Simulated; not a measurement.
# Ni6H, PBE: a self-consistent calculation at fixed positions

Program: an electronic-structure code (development build), plane waves with its own PAW datasets. The system is an isolated atom, molecule or cluster in a periodic box.

## Input

Lengths are in Å, energies in eV and positions fractional. Keys for the starting density, mixing and convergence are left out.

```yaml
crystal:
  lattice:
    - [15.142411, 0.0, 0.0]
    - [0.0, 14.895488, 0.0]
    - [0.0, 0.0, 15.158898]
  atoms:
    - { symbol: Ni, position: [0.518802301, 0.537984643, 0.615368627], spin: 2 }
    - { symbol: Ni, position: [0.614949826, 0.46351862, 0.490799903], spin: 2 }
    - { symbol: Ni, position: [0.544195538, 0.608566852, 0.448618936], spin: 2 }
    - { symbol: Ni, position: [0.462119292, 0.391433148, 0.54216912], spin: 2 }
    - { symbol: Ni, position: [0.385050174, 0.548331978, 0.498984555], spin: 2 }
    - { symbol: Ni, position: [0.475357971, 0.476019767, 0.384631373], spin: 2 }
    - { symbol: H, position: [0.505926511, 0.515374343, 0.501870097] }
kpoints:
  mp_grid: { grid: [1, 1, 1], shift: [0.0, 0.0, 0.0] }
magnetization:
  spin_polarized: true
scf:
  occupations: { method: methfessel_paxton, width: 0.0109 }
hamiltonian:
  pseudopotentials: { kind: paw }
  xc: pbe
basis:
  ecutwfc: 420
```

## Result

- Free energy: -35039.2443 eV per cell, -5005.6063 eV per atom (its zero depends on the PAW datasets)
- Energy extrapolated to zero smearing: -35039.2443 eV per cell
- Valence electrons: 109
- k-points at the start of the run: 1
- Spin: collinear
- Total spin moment of the cell: about 7.0 μB

Electrons near each atom are the smooth valence density's integral over a sphere (radii in Å: Ni 1.38, H 0.66). The spheres may overlap, only waves up to 11 Å⁻¹ are summed, and the values aren't ionic charges. The spin moments are the program's own, from other spheres that don't overlap.

| Atom | Electrons | Spin moment, μB |
|---|---|---|
| Ni 1 | 17.15 | 0.77 |
| Ni 2 | 17.17 | 0.86 |
| Ni 3 | 17.25 | 0.69 |
| Ni 4 | 17.06 | 1.00 |
| Ni 5 | 17.12 | 0.92 |
| Ni 6 | 17.18 | 0.94 |
| H 7 | 0.67 | -0.02 |

Long-wave Fourier components of the smooth valence density, as its integral over the cell times exp(-iG·r), in electrons:

| h k l | d, Å | Re | Im |
|---|---|---|---|
| 0 0 1 | 15.159 | -97.1 | -2.12 |
| 1 0 0 | 15.142 | -97.2 | 0.07 |
| 0 1 0 | 14.896 | -97.6 | 2.89 |
| 1 0 1 | 10.713 | 85.8 | 1.57 |
| 1 0 -1 | 10.713 | 85.7 | -1.77 |
| 0 1 1 | 10.625 | 88.2 | -0.26 |
| 0 1 -1 | 10.625 | 84.8 | -4.34 |
| 1 1 0 | 10.619 | 86.2 | -2.55 |
| 1 -1 0 | 10.619 | 87.1 | 2.31 |
| 1 1 1 | 8.697 | -77.1 | 0.47 |
| 1 1 -1 | 8.697 | -74.9 | 3.61 |
| 1 -1 1 | 8.697 | -73.9 | -3.36 |
| 1 -1 -1 | 8.697 | -78.0 | -0.01 |
| 0 0 2 | 7.579 | 67.5 | 3.81 |

This state isn't known to be the ground state.
